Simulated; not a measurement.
# Ga6Y4N2, a composed functional: a self-consistent calculation at fixed positions

Program: an electronic-structure code (development build), plane waves with its own PAW datasets. The cell is a known structure type with other elements put in, at an estimated volume. It was generated, and needn't be a real material.

## Input

Lengths are in Å, energies in eV and positions fractional. Keys for the starting density, mixing and convergence are left out.

```yaml
crystal:
  lattice:
    - [0.0, 3.63031, 0.0]
    - [7.177716, -1.815155, 0.0]
    - [-2.629989, 1.815155, -8.417872]
  atoms:
    - { symbol: Ga, position: [0.7705, 0.657, 0.116] }
    - { symbol: Ga, position: [0.2295, 0.343, 0.884] }
    - { symbol: Ga, position: [0.9491, 0.6334, 0.7352] }
    - { symbol: Ga, position: [0.0509, 0.3666, 0.2648] }
    - { symbol: Ga, position: [0.6613, 0.8094, 0.4868] }
    - { symbol: Ga, position: [0.3387, 0.1906, 0.5132] }
    - { symbol: "Y", position: [0.13593, 0.97989, 0.70803] }
    - { symbol: "Y", position: [0.86407, 0.02011, 0.29197] }
    - { symbol: "N", position: [0.579, 0.9941, 0.8361] }
    - { symbol: "N", position: [0.421, 0.0059, 0.1639] }
    - { symbol: "Y", position: [0.41182, 0.77386, 0.95022] }
    - { symbol: "Y", position: [0.58818, 0.22614, 0.04978] }
kpoints:
  mp_grid: { grid: [5, 3, 2], shift: [0.0, 0.5, 0.0] }
magnetization:
  spin_polarized: false
scf:
  occupations: { method: gaussian, width: 0.0949 }
  lower_state_search: "off"
hamiltonian:
  pseudopotentials: { kind: paw }
  xc: { exchange: { pbe: 0.28, rpw86: 0.72 }, correlation: lda }
basis:
  ecutwfc: 420
```

## Result

- Free energy: -39500.6537 eV per cell, -3291.7211 eV per atom (its zero depends on the PAW datasets)
- Energy extrapolated to zero smearing: -39500.6412 eV per cell
- Valence electrons: 132
- k-points at the start of the run: 16
- Spin: not polarised

Electrons near each atom are the smooth valence density's integral over a sphere (radii in Å: Ga 1.40, Y 1.40, N 1.02). The spheres may overlap, only waves up to 11 Å⁻¹ are summed, and the values aren't ionic charges.

| Atom | Electrons |
|---|---|
| Ga 1 | 12.23 |
| Ga 2 | 12.23 |
| Ga 3 | 12.08 |
| Ga 4 | 12.08 |
| Ga 5 | 12.06 |
| Ga 6 | 12.06 |
| Y 7 | 9.62 |
| Y 8 | 9.62 |
| N 9 | 5.12 |
| N 10 | 5.12 |
| Y 11 | 9.63 |
| Y 12 | 9.63 |

Long-wave Fourier components of the smooth valence density, as its integral over the cell times exp(-iG·r), in electrons:

| h k l | d, Å | Re | Im |
|---|---|---|---|
| 0 0 1 | 8.418 | 10.1 | 0.00 |
| 0 1 0 | 6.851 | 10.2 | 0.00 |
| 0 1 -1 | 6.315 | -3.59 | 0.00 |
| 0 1 1 | 4.675 | -22.2 | 0.00 |
| 0 0 2 | 4.209 | -2.27 | 0.00 |
| 0 1 -2 | 4.186 | -4.00 | 0.00 |
| 0 2 -1 | 3.566 | -5.77 | 0.00 |
| 1 0 0 | 3.489 | 1.47 | 0.00 |
| 1 -1 1 | 3.489 | 1.48 | 0.00 |
| 0 2 0 | 3.426 | -16.2 | 0.00 |
| 1 0 1 | 3.384 | 10.8 | 0.00 |
| 1 -1 0 | 3.384 | 10.8 | 0.00 |
| 0 1 2 | 3.187 | 15.1 | 0.00 |
| 0 2 -2 | 3.158 | -10.5 | 0.00 |

This state isn't known to be the ground state.
